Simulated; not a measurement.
# Se6Zn4Tb3, PBE: a self-consistent calculation at fixed positions

Program: an electronic-structure code (development build), plane waves with its own PAW datasets. The system is an isolated atom, molecule or cluster in a periodic box.

## Input

Lengths are in Å, energies in eV and positions fractional. Keys for the starting density, mixing and convergence are left out.

```yaml
crystal:
  lattice:
    - [16.75996, 0.0, 0.0]
    - [0.0, 13.732748, 0.0]
    - [0.0, 0.0, 15.572755]
  atoms:
    - { symbol: Se, position: [0.653076638, 0.437529949, 0.472032158] }
    - { symbol: Zn, position: [0.644218262, 0.554105211, 0.359373789] }
    - { symbol: Se, position: [0.563377111, 0.654798482, 0.5819505] }
    - { symbol: Zn, position: [0.572474347, 0.543009282, 0.695585947] }
    - { symbol: Se, position: [0.506519261, 0.600616476, 0.346613412] }
    - { symbol: Tb, position: [0.717149344, 0.591938184, 0.554780444] }
    - { symbol: Se, position: [0.496484588, 0.404137887, 0.654222903] }
    - { symbol: Se, position: [0.436065439, 0.345201518, 0.412568496] }
    - { symbol: Zn, position: [0.427777313, 0.458261757, 0.304414053] }
    - { symbol: Se, position: [0.347787175, 0.563256916, 0.53045785] }
    - { symbol: Zn, position: [0.355405942, 0.451183976, 0.63914416] }
    - { symbol: Tb, position: [0.501594613, 0.500102781, 0.499026321] }
    - { symbol: Tb, position: [0.282850656, 0.40897932, 0.441792745] }
kpoints:
  mp_grid: { grid: [1, 1, 1], shift: [0.0, 0.0, 0.0] }
magnetization:
  spin_polarized: false
scf:
  occupations: { method: fermi_dirac }
  lower_state_search: "off"
hamiltonian:
  pseudopotentials: { kind: paw }
  xc: pbe
basis:
  ecutwfc: 420
```

## Result

- Free energy: -75910.8019 eV per cell, -5839.2925 eV per atom (its zero depends on the PAW datasets)
- Energy extrapolated to zero smearing: -75909.5050 eV per cell
- Valence electrons: 201
- k-points at the start of the run: 1
- Spin: not polarised

Electrons near each atom are the smooth valence density's integral over a sphere (radii in Å: Se 1.40, Zn 1.40, Tb 1.40). The spheres may overlap, only waves up to 11 Å⁻¹ are summed, and the values aren't ionic charges.

| Atom | Electrons |
|---|---|
| Se 1 | 15.11 |
| Zn 2 | 11.15 |
| Se 3 | 15.11 |
| Zn 4 | 11.18 |
| Se 5 | 15.04 |
| Tb 6 | 16.92 |
| Se 7 | 15.04 |
| Se 8 | 15.12 |
| Zn 9 | 11.19 |
| Se 10 | 15.11 |
| Zn 11 | 11.18 |
| Tb 12 | 17.05 |
| Tb 13 | 16.90 |

Long-wave Fourier components of the smooth valence density, as its integral over the cell times exp(-iG·r), in electrons:

| h k l | d, Å | Re | Im |
|---|---|---|---|
| 1 0 0 | 16.760 | -141 | 0.50 |
| 0 0 1 | 15.573 | -152 | -0.73 |
| 0 1 0 | 13.733 | -166 | 1.02 |
| 1 0 1 | 11.408 | 93.2 | -0.11 |
| 1 0 -1 | 11.408 | 110 | -1.03 |
| 1 1 0 | 10.622 | 87.6 | -1.10 |
| 1 -1 0 | 10.622 | 144 | 0.50 |
| 0 1 1 | 10.300 | 118 | -0.72 |
| 0 1 -1 | 10.300 | 132 | -1.14 |
| 1 1 1 | 8.775 | -55.3 | 1.81 |
| 1 1 -1 | 8.775 | -67.0 | 0.39 |
| 1 -1 1 | 8.775 | -100 | -1.12 |
| 1 -1 -1 | 8.775 | -106 | 0.43 |
| 2 0 0 | 8.380 | 35.5 | -0.83 |

This state isn't known to be the ground state.
